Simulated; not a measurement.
# K6B2P4, a composed functional: a self-consistent calculation at fixed positions

Program: an electronic-structure code (development build), plane waves with its own PAW datasets. The cell is a slab in vacuum. It was generated, and needn't be a real material.

## Input

Lengths are in Å, energies in eV and positions fractional. Keys for the starting density, mixing and convergence are left out.

```yaml
crystal:
  lattice:
    - [6.303731, 0.0, 0.0]
    - [2.541055, 8.621458, 0.0]
    - [0.0, 0.0, 21.28330346]
  atoms:
    - { symbol: K, position: [0.252714, 0.551884, 0.3995792] }
    - { symbol: K, position: [0.867738, 0.108038, 0.57836272] }
    - { symbol: K, position: [0.770853, 0.638628, 0.59986043] }
    - { symbol: K, position: [0.156543, 0.068106, 0.42925262] }
    - { symbol: B, position: [0.30916, 0.884449, 0.5584339] }
    - { symbol: B, position: [0.743624, 0.284138, 0.43932848] }
    - { symbol: K, position: [0.663093, 0.812099, 0.45821628] }
    - { symbol: K, position: [0.372446, 0.370524, 0.542478] }
    - { symbol: P, position: [0.165204, 0.744529, 0.52927984] }
    - { symbol: P, position: [0.437648, 0.005616, 0.60062591] }
    - { symbol: P, position: [0.847661, 0.431946, 0.462683] }
    - { symbol: P, position: [0.612427, 0.178648, 0.39937409] }
kpoints:
  mp_grid: { grid: [3, 2, 1], shift: [0.0, 0.5, 0.0] }
magnetization:
  spin_polarized: false
scf:
  occupations: { method: methfessel_paxton, width: 0.0421 }
  lower_state_search: "off"
hamiltonian:
  pseudopotentials: { kind: paw }
  xc: { exchange: { slater: 0.36, b88: 0.64 }, correlation: lyp }
efield:
  axis: 3
  dipole_correction: true
basis:
  ecutwfc: 420
```

## Result

- Free energy: -12394.8009 eV per cell, -1032.9001 eV per atom (its zero depends on the PAW datasets)
- Energy extrapolated to zero smearing: -12394.8009 eV per cell
- Valence electrons: 80
- k-points at the start of the run: 3
- Spin: not polarised

Electrons near each atom are the smooth valence density's integral over a sphere (radii in Å: K 1.40, B 1.15, P 1.39). The spheres may overlap, only waves up to 11 Å⁻¹ are summed, and the values aren't ionic charges.

| Atom | Electrons |
|---|---|
| K 1 | 7.82 |
| K 2 | 7.84 |
| K 3 | 7.82 |
| K 4 | 7.85 |
| B 5 | 2.99 |
| B 6 | 3.37 |
| K 7 | 7.84 |
| K 8 | 7.83 |
| P 9 | 4.58 |
| P 10 | 4.63 |
| P 11 | 4.74 |
| P 12 | 4.79 |

Long-wave Fourier components of the smooth valence density, as the integral over the cell of the density times exp(-iG·r), in electrons:

| h k l | d, Å | Re | Im |
|---|---|---|---|
| 0 0 1 | 21.283 | -70.4 | 0.09 |
| 0 0 2 | 10.642 | 45.6 | 0.00 |
| 0 1 0 | 8.621 | 2.26 | -0.70 |
| 0 1 1 | 7.991 | -5.08 | 3.07 |
| 0 1 -1 | 7.991 | 1.27 | -2.05 |
| 0 0 3 | 7.094 | -15.6 | -0.32 |
| 0 1 2 | 6.699 | 5.40 | -3.52 |
| 0 1 -2 | 6.699 | -3.37 | 3.48 |
| 1 0 0 | 6.047 | -2.62 | 1.39 |
| 1 0 1 | 5.816 | -2.81 | -1.04 |
| 1 0 -1 | 5.816 | 6.91 | -1.04 |
| 1 1 0 | 5.777 | 0.21 | 1.05 |
| 1 1 1 | 5.576 | 2.54 | -3.57 |
| 1 1 -1 | 5.576 | -3.48 | 2.40 |

This state isn't known to be the ground state.
